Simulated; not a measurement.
# Ba4S8, a composed functional: a self-consistent calculation at fixed positions

Program: an electronic-structure code (development build), plane waves with its own PAW datasets. The cell is a known structure type with other elements put in, at an estimated volume. It was generated, and needn't be a real material.

## Input

Lengths are in Å, energies in eV and positions fractional. Keys for the starting density, mixing and convergence are left out.

```yaml
crystal:
  lattice:
    - [6.444903, 0.0, 0.0]
    - [0.0, 6.444903, 0.0]
    - [0.0, 0.0, 6.444903]
  atoms:
    - { symbol: Ba, position: [0.0, 0.0, 0.0] }
    - { symbol: Ba, position: [0.5, 0.0, 0.5] }
    - { symbol: Ba, position: [0.5, 0.5, 0.0] }
    - { symbol: Ba, position: [0.0, 0.5, 0.5] }
    - { symbol: S, position: [0.38065, 0.38065, 0.38065] }
    - { symbol: S, position: [0.11935, 0.61935, 0.88065] }
    - { symbol: S, position: [0.88065, 0.11935, 0.61935] }
    - { symbol: S, position: [0.61935, 0.88065, 0.11935] }
    - { symbol: S, position: [0.61935, 0.61935, 0.61935] }
    - { symbol: S, position: [0.88065, 0.38065, 0.11935] }
    - { symbol: S, position: [0.11935, 0.88065, 0.38065] }
    - { symbol: S, position: [0.38065, 0.11935, 0.88065] }
kpoints:
  mp_grid: { grid: [3, 3, 3], shift: [0.5, 0.5, 0.5] }
magnetization:
  spin_polarized: false
scf:
  occupations: { method: methfessel_paxton, width: 0.1005 }
  lower_state_search: "off"
hamiltonian:
  pseudopotentials: { kind: paw }
  xc: { exchange: { rpw86: 0.39, pbe: 0.61 }, correlation: pbe }
basis:
  ecutwfc: 420
```

## Result

- Free energy: -31146.7027 eV per cell, -2595.5586 eV per atom (its zero depends on the PAW datasets)
- Energy extrapolated to zero smearing: -31146.6986 eV per cell
- Valence electrons: 88
- k-points at the start of the run: 4
- Spin: not polarised

Electrons near each atom are the smooth valence density's integral over a sphere (radii in Å: Ba 1.40, S 1.32). The spheres may overlap, only waves up to 11 Å⁻¹ are summed, and the values aren't ionic charges.

| Atom | Electrons |
|---|---|
| Ba 1 | 7.72 |
| Ba 2 | 7.72 |
| Ba 3 | 7.72 |
| Ba 4 | 7.72 |
| S 5 | 5.32 |
| S 6 | 5.32 |
| S 7 | 5.32 |
| S 8 | 5.32 |
| S 9 | 5.32 |
| S 10 | 5.32 |
| S 11 | 5.32 |
| S 12 | 5.32 |

Long-wave Fourier components of the smooth valence density, as its integral over the cell times exp(-iG·r), in electrons:

| h k l | d, Å | Re | Im |
|---|---|---|---|
| 1 1 1 | 3.721 | 8.52 | 0.00 |
| 1 1 -1 | 3.721 | 8.52 | 0.00 |
| 1 -1 1 | 3.721 | 8.52 | 0.00 |
| 1 -1 -1 | 3.721 | 8.52 | 0.00 |
| 0 0 2 | 3.223 | 17.4 | 0.00 |
| 0 2 0 | 3.223 | 17.4 | 0.00 |
| 2 0 0 | 3.223 | 17.4 | 0.00 |
| 0 2 1 | 2.882 | 13.4 | 0.00 |
| 0 2 -1 | 2.882 | -13.4 | 0.00 |
| 1 0 2 | 2.882 | 13.4 | 0.00 |
| 1 0 -2 | 2.882 | -13.4 | 0.00 |
| 2 1 0 | 2.882 | 13.4 | 0.00 |
| 2 -1 0 | 2.882 | -13.4 | 0.00 |
| 1 1 2 | 2.631 | -8.19 | 0.00 |

This state isn't known to be the ground state.
